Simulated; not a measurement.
# Pr2Hg2Fe2BaP2, r2SCAN: a self-consistent calculation at fixed positions

Program: an electronic-structure code (development build), plane waves with its own PAW datasets. The cell is a stack of two films. It was generated, and needn't be a real material.

## Input

Lengths are in Å, energies in eV and positions fractional. Keys for the starting density, mixing and convergence are left out.

```yaml
crystal:
  lattice:
    - [3.88697, -0.115001, 0.057867]
    - [0.115001, -3.949433, 0.078985]
    - [0.22088, -0.301489, 14.623121]
  atoms:
    - { symbol: Pr, position: [0.347442, 0.445013, 0.205579] }
    - { symbol: Pr, position: [0.401678, 0.442827, 0.447199] }
    - { symbol: Hg, position: [0.869194, 0.947327, 0.065274] }
    - { symbol: Hg, position: [0.895827, 0.950483, 0.32984] }
    - { symbol: Fe, position: [0.352906, 0.954877, 0.68656] }
    - { symbol: Fe, position: [0.808339, 0.443416, 0.703029] }
    - { symbol: Ba, position: [0.354968, 0.44366, 0.905641] }
    - { symbol: P, position: [0.367658, 0.338997, 0.611625] }
    - { symbol: P, position: [0.837298, 0.861093, 0.760905] }
kpoints:
  mp_grid: { grid: [5, 5, 2], shift: [0.0, 0.5, 0.0] }
magnetization:
  spin_polarized: false
scf:
  occupations: { method: fermi_dirac }
  lower_state_search: standard
hamiltonian:
  pseudopotentials: { kind: paw }
  xc: r2scan
basis:
  ecutwfc: 500
```

## Result

- Free energy: -58005.9956 eV per cell, -6445.1106 eV per atom (its zero depends on the PAW datasets)
- Energy extrapolated to zero smearing: -58005.5909 eV per cell
- Valence electrons: 118
- k-points at the start of the run: 26
- Spin: not polarised

Electrons near each atom are the smooth valence density's integral over a sphere (radii in Å: Pr 1.40, Hg 1.40, Fe 1.40, Ba 1.40, P 1.39). The spheres may overlap, only waves up to 11 Å⁻¹ are summed, and the values aren't ionic charges.

| Atom | Electrons |
|---|---|
| Pr 1 | 10.35 |
| Pr 2 | 10.54 |
| Hg 3 | 18.61 |
| Hg 4 | 18.72 |
| Fe 5 | 16.49 |
| Fe 6 | 16.33 |
| Ba 7 | 7.37 |
| P 8 | 5.74 |
| P 9 | 5.50 |

Long-wave Fourier components of the smooth valence density, as its integral over the cell times exp(-iG·r), in electrons:

| h k l | d, Å | Re | Im |
|---|---|---|---|
| 0 0 1 | 14.610 | -6.02 | 1.79 |
| 0 0 2 | 7.305 | -21.5 | -12.3 |
| 0 0 3 | 4.870 | 34.0 | -24.3 |
| 0 1 0 | 3.942 | 10.2 | 1.39 |
| 1 0 0 | 3.881 | 4.97 | 7.76 |
| 0 1 1 | 3.844 | 10.8 | -6.53 |
| 1 0 1 | 3.777 | 12.9 | -5.48 |
| 0 1 -1 | 3.769 | 2.81 | 15.3 |
| 1 0 -1 | 3.725 | 4.61 | 19.3 |
| 0 0 4 | 3.652 | -1.00 | 11.5 |
| 0 1 2 | 3.527 | -0.46 | -4.15 |
| 1 0 2 | 3.468 | -1.17 | 0.95 |
| 0 1 -2 | 3.413 | 1.25 | 2.73 |
| 1 0 -2 | 3.388 | -1.65 | -5.49 |

This state isn't known to be the ground state.
